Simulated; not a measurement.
# Fe2C2O6, a composed functional: a self-consistent calculation at fixed positions

Program: an electronic-structure code (development build), plane waves with its own PAW datasets. The cell matches entry 9016640 of the Crystallography Open Database, at 1.015 times its volume per atom.

## Input

Lengths are in Å, energies in eV and positions fractional. Keys for the starting density, mixing and convergence are left out.

```yaml
crystal:
  lattice:
    - [2.34980503, 1.35665561, 5.12909774]
    - [-2.34980503, 1.35665561, 5.12909774]
    - [0.0, -2.71332128, 5.12909774]
  atoms:
    - { symbol: Fe, position: [0.0, 0.0, 0.0] }
    - { symbol: Fe, position: [0.5, 0.5, 0.5] }
    - { symbol: C, position: [0.25, 0.25, 0.25] }
    - { symbol: C, position: [0.75, 0.75, 0.75] }
    - { symbol: O, position: [0.5241, 0.9759, 0.25] }
    - { symbol: O, position: [0.25, 0.5241, 0.9759] }
    - { symbol: O, position: [0.9759, 0.25, 0.5241] }
    - { symbol: O, position: [0.4759, 0.0241, 0.75] }
    - { symbol: O, position: [0.75, 0.4759, 0.0241] }
    - { symbol: O, position: [0.0241, 0.75, 0.4759] }
kpoints:
  mp_grid: { grid: [5, 5, 5], shift: [0.0, 0.0, 0.0] }
magnetization:
  spin_polarized: false
scf:
  occupations: { method: fermi_dirac }
  lower_state_search: "off"
hamiltonian:
  pseudopotentials: { kind: paw }
  xc: { exchange: rpbe, correlation: lda }
total_charge: 2
basis:
  ecutwfc: 420
```

## Result

- Free energy: -13014.0838 eV per cell, -1301.4084 eV per atom (its zero depends on the PAW datasets)
- Energy extrapolated to zero smearing: -13013.8822 eV per cell
- Valence electrons: 74
- k-points at the start of the run: 19
- Spin: not polarised

Electrons near each atom are the smooth valence density's integral over a sphere (radii in Å: Fe 1.40, C 1.06, O 0.95). The spheres may overlap, only waves up to 11 Å⁻¹ are summed, and the values aren't ionic charges.

| Atom | Electrons |
|---|---|
| Fe 1 | 15.02 |
| Fe 2 | 15.02 |
| C 3 | 5.82 |
| C 4 | 5.82 |
| O 5 | 5.87 |
| O 6 | 5.87 |
| O 7 | 5.87 |
| O 8 | 5.87 |
| O 9 | 5.87 |
| O 10 | 5.87 |

Long-wave Fourier components of the smooth valence density, as its integral over the cell times exp(-iG·r), in electrons:

| h k l | d, Å | Re | Im |
|---|---|---|---|
| 0 1 1 | 3.598 | 13.0 | 0.00 |
| 1 0 1 | 3.598 | 13.0 | 0.00 |
| 1 1 0 | 3.598 | 13.0 | 0.00 |
| 1 1 2 | 2.796 | 31.0 | 0.00 |
| 1 2 1 | 2.796 | 31.0 | 0.00 |
| 2 1 1 | 2.796 | 31.0 | 0.00 |
| 2 2 2 | 2.564 | -6.50 | 0.00 |
| 1 -1 0 | 2.350 | 12.9 | 0.00 |
| 0 1 -1 | 2.350 | 12.9 | 0.00 |
| 1 0 -1 | 2.350 | 12.9 | 0.00 |
| 0 1 2 | 2.136 | -14.9 | 0.00 |
| 0 2 1 | 2.136 | 14.9 | 0.00 |
| 1 0 2 | 2.136 | 14.9 | 0.00 |
| 2 0 1 | 2.136 | -14.9 | 0.00 |

This state isn't known to be the ground state.
